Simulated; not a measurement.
# Re14, a composed functional: a self-consistent calculation at fixed positions

Program: an electronic-structure code (development build), plane waves with its own PAW datasets. The cell is a slab in vacuum. It was generated, and needn't be a real material.

## Input

Lengths are in Å, energies in eV and positions fractional. Keys for the starting density, mixing and convergence are left out.

```yaml
crystal:
  lattice:
    - [2.702472, 0.0, 0.0]
    - [0.200472, -4.39994, 0.0]
    - [0.0, 0.0, 32.20064151]
  atoms:
    - { symbol: Re, position: [0.422913, 0.235101, 0.2639699] }
    - { symbol: Re, position: [0.01692, 0.238964, 0.34331718] }
    - { symbol: Re, position: [0.555828, 0.269734, 0.41359832] }
    - { symbol: Re, position: [0.041325, 0.248362, 0.48148055] }
    - { symbol: Re, position: [0.523051, 0.231045, 0.55942634] }
    - { symbol: Re, position: [0.061412, 0.237961, 0.63473213] }
    - { symbol: Re, position: [0.601529, 0.246905, 0.7041886] }
    - { symbol: Re, position: [0.969016, 0.677569, 0.29321046] }
    - { symbol: Re, position: [0.508644, 0.770201, 0.37108114] }
    - { symbol: Re, position: [0.098109, 0.689684, 0.44025446] }
    - { symbol: Re, position: [0.627415, 0.752848, 0.51181917] }
    - { symbol: Re, position: [0.050961, 0.752012, 0.58058016] }
    - { symbol: Re, position: [0.617488, 0.795593, 0.65340817] }
    - { symbol: Re, position: [0.109389, 0.699139, 0.7360301] }
kpoints:
  mp_grid: { grid: [7, 4, 1], shift: [0.5, 0.5, 0.0] }
magnetization:
  spin_polarized: false
scf:
  occupations: { method: fermi_dirac }
  lower_state_search: "off"
hamiltonian:
  pseudopotentials: { kind: paw }
  xc:
    exchange: { pbe: { weight: 1.0, kappa: 0.92, mu: 0.2185 } }
    correlation: pbe
efield:
  axis: 3
  dipole_correction: true
basis:
  ecutwfc: 420
```

## Result

- Free energy: -152166.7045 eV per cell, -10869.0503 eV per atom (its zero depends on the PAW datasets)
- Energy extrapolated to zero smearing: -152166.5032 eV per cell
- Valence electrons: 210
- k-points at the start of the run: 14
- Spin: not polarised

Electrons near each atom are the smooth valence density's integral over a sphere (radii in Å: Re 1.40). The spheres may overlap, only waves up to 11 Å⁻¹ are summed, and the values aren't ionic charges.

| Atom | Electrons |
|---|---|
| Re 1 | 13.70 |
| Re 2 | 14.13 |
| Re 3 | 14.60 |
| Re 4 | 14.34 |
| Re 5 | 14.13 |
| Re 6 | 14.35 |
| Re 7 | 13.97 |
| Re 8 | 13.91 |
| Re 9 | 14.23 |
| Re 10 | 14.60 |
| Re 11 | 14.25 |
| Re 12 | 14.29 |
| Re 13 | 14.21 |
| Re 14 | 13.58 |

Long-wave Fourier components of the smooth valence density, as its integral over the cell times exp(-iG·r), in electrons:

| h k l | d, Å | Re | Im |
|---|---|---|---|
| 0 0 1 | 32.201 | -131 | -1.00 |
| 0 0 2 | 16.100 | -2.17 | 1.25 |
| 0 0 3 | 10.733 | 39.4 | -1.61 |
| 0 0 4 | 8.050 | 4.33 | 2.68 |
| 0 0 5 | 6.440 | -19.5 | -2.87 |
| 0 0 6 | 5.367 | -9.38 | 0.62 |
| 0 0 7 | 4.600 | 16.4 | 2.42 |
| 0 1 0 | 4.400 | -4.76 | -2.80 |
| 0 1 1 | 4.359 | -7.13 | 5.52 |
| 0 1 -1 | 4.359 | 9.24 | -4.15 |
| 0 1 2 | 4.244 | 2.28 | -5.49 |
| 0 1 -2 | 4.244 | 2.85 | 11.5 |
| 0 1 3 | 4.071 | 8.29 | 3.42 |
| 0 1 -3 | 4.071 | -3.71 | -11.0 |

This state isn't known to be the ground state.
